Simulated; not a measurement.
# Ce2H2Ge2Co2, a composed functional: a self-consistent calculation at fixed positions

Program: an electronic-structure code (development build), plane waves with its own PAW datasets. The cell matches entry 1533358 of the Crystallography Open Database, at 1.039 times its volume per atom.

## Input

Lengths are in Å, energies in eV and positions fractional. Keys for the starting density, mixing and convergence are left out.

```yaml
crystal:
  lattice:
    - [4.0922219, 0.0, 0.0]
    - [0.0, 4.0922219, 0.0]
    - [0.0, 0.0, 7.83498425]
  atoms:
    - { symbol: Ce, position: [0.25, 0.25, 0.6709] }
    - { symbol: Ce, position: [0.75, 0.75, 0.3291] }
    - { symbol: H, position: [0.25, 0.75, 0.5] }
    - { symbol: H, position: [0.75, 0.25, 0.5] }
    - { symbol: Ge, position: [0.25, 0.25, 0.1643] }
    - { symbol: Ge, position: [0.75, 0.75, 0.8357] }
    - { symbol: Co, position: [0.75, 0.25, 0.0] }
    - { symbol: Co, position: [0.25, 0.75, 0.0] }
kpoints:
  mp_grid: { grid: [5, 5, 3], shift: [0.5, 0.5, 0.5] }
magnetization:
  spin_polarized: false
scf:
  occupations: { method: gaussian, width: 0.2557 }
  lower_state_search: "off"
hamiltonian:
  pseudopotentials: { kind: paw }
  xc: { exchange: b88, correlation: lda }
basis:
  ecutwfc: 420
```

## Result

- Free energy: -32378.5358 eV per cell, -4047.3170 eV per atom (its zero depends on the PAW datasets)
- Energy extrapolated to zero smearing: -32378.2923 eV per cell
- Valence electrons: 88
- k-points at the start of the run: 12
- Spin: not polarised

Electrons near each atom are the smooth valence density's integral over a sphere (radii in Å: Ce 1.40, H 0.66, Ge 1.40, Co 1.39). The spheres may overlap, only waves up to 11 Å⁻¹ are summed, and the values aren't ionic charges.

| Atom | Electrons |
|---|---|
| Ce 1 | 9.33 |
| Ce 2 | 9.33 |
| H 3 | 0.69 |
| H 4 | 0.69 |
| Ge 5 | 13.20 |
| Ge 6 | 13.20 |
| Co 7 | 16.72 |
| Co 8 | 16.72 |

Long-wave Fourier components of the smooth valence density, as its integral over the cell times exp(-iG·r), in electrons:

| h k l | d, Å | Re | Im |
|---|---|---|---|
| 0 0 1 | 7.835 | 34.2 | 0.00 |
| 0 0 2 | 3.917 | 12.2 | 0.00 |
| 0 1 1 | 3.627 | -7.82 | 0.00 |
| 0 1 -1 | 3.627 | 7.82 | 0.00 |
| 1 0 1 | 3.627 | -7.82 | 0.00 |
| 1 0 -1 | 3.627 | 7.82 | 0.00 |
| 1 1 0 | 2.894 | -1.26 | 0.00 |
| 1 -1 0 | 2.894 | 1.26 | 0.00 |
| 0 1 2 | 2.830 | -23.4 | 0.00 |
| 0 1 -2 | 2.830 | 23.4 | 0.00 |
| 1 0 2 | 2.830 | -23.4 | 0.00 |
| 1 0 -2 | 2.830 | 23.4 | 0.00 |
| 1 1 1 | 2.714 | 16.8 | 0.00 |
| 1 1 -1 | 2.714 | 16.8 | 0.00 |

This state isn't known to be the ground state.
